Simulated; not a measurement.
# Si2Fe2Ge, HSE06: a self-consistent calculation at fixed positions

Program: an electronic-structure code (development build), plane waves with its own PAW datasets. The cell is a known structure type with other elements put in, at an estimated volume. It was generated, and needn't be a real material.

## Input

Lengths are in Å, energies in eV and positions fractional. Keys for the starting density, mixing and convergence are left out.

```yaml
crystal:
  lattice:
    - [0.0, 3.70030994, 0.0]
    - [3.70030994, 0.0, 0.0]
    - [1.85015497, 1.85015497, -4.93044657]
  atoms:
    - { symbol: Si, position: [0.375, 0.375, 0.25] }
    - { symbol: Si, position: [0.625, 0.625, 0.75] }
    - { symbol: Fe, position: [0.75, 0.25, 0.5] }
    - { symbol: Fe, position: [0.25, 0.75, 0.5] }
    - { symbol: Ge, position: [0.0, 0.0, 0.0] }
kpoints:
  mp_grid: { grid: [3, 3, 2], shift: [0, 0, 0] }
magnetization:
  spin_polarized: false
scf:
  occupations: { method: fermi_dirac }
hamiltonian:
  pseudopotentials: { kind: paw }
  xc: hse06
basis:
  ecutwfc: 420
```

## Result

The hybrid ran on the mesh above. Its free energy and density were then corrected to a 5×5×4 mesh, by adding the change that a PBE run showed between the two meshes.

- Free energy: -14522.5114 eV per cell, -2904.5023 eV per atom (its zero depends on the PAW datasets)
- Valence electrons: 54
- k-points at the start of the run: 8
- Spin: not polarised

Electrons near each atom are the smooth valence density's integral over a sphere (radii in Å: Si 1.40, Fe 1.40, Ge 1.40). The spheres may overlap, only waves up to 11 Å⁻¹ are summed, and the values aren't ionic charges.

| Atom | Electrons |
|---|---|
| Si 1 | 4.04 |
| Si 2 | 4.04 |
| Fe 3 | 16.47 |
| Fe 4 | 16.47 |
| Ge 5 | 12.65 |

Long-wave Fourier components of the smooth valence density, as its integral over the cell times exp(-iG·r), in electrons:

| h k l | d, Å | Re | Im |
|---|---|---|---|
| 0 0 1 | 4.930 | -16.3 | 0.00 |
| 0 1 0 | 3.464 | 8.18 | 0.00 |
| 0 1 1 | 3.464 | 8.19 | 0.00 |
| 1 0 0 | 3.464 | 8.18 | 0.00 |
| 1 0 1 | 3.464 | 8.19 | 0.00 |
| 1 1 1 | 2.616 | -10.9 | 0.00 |
| 1 -1 0 | 2.616 | -10.8 | 0.00 |
| 0 0 2 | 2.465 | 27.7 | 0.00 |
| 0 1 2 | 2.457 | 9.23 | 0.00 |
| 0 1 -1 | 2.457 | 9.23 | 0.00 |
| 1 0 2 | 2.457 | 9.23 | 0.00 |
| 1 0 -1 | 2.457 | 9.23 | 0.00 |
| 1 1 0 | 2.311 | 27.3 | 0.00 |
| 1 1 2 | 2.311 | 27.3 | 0.00 |

This state isn't known to be the ground state.
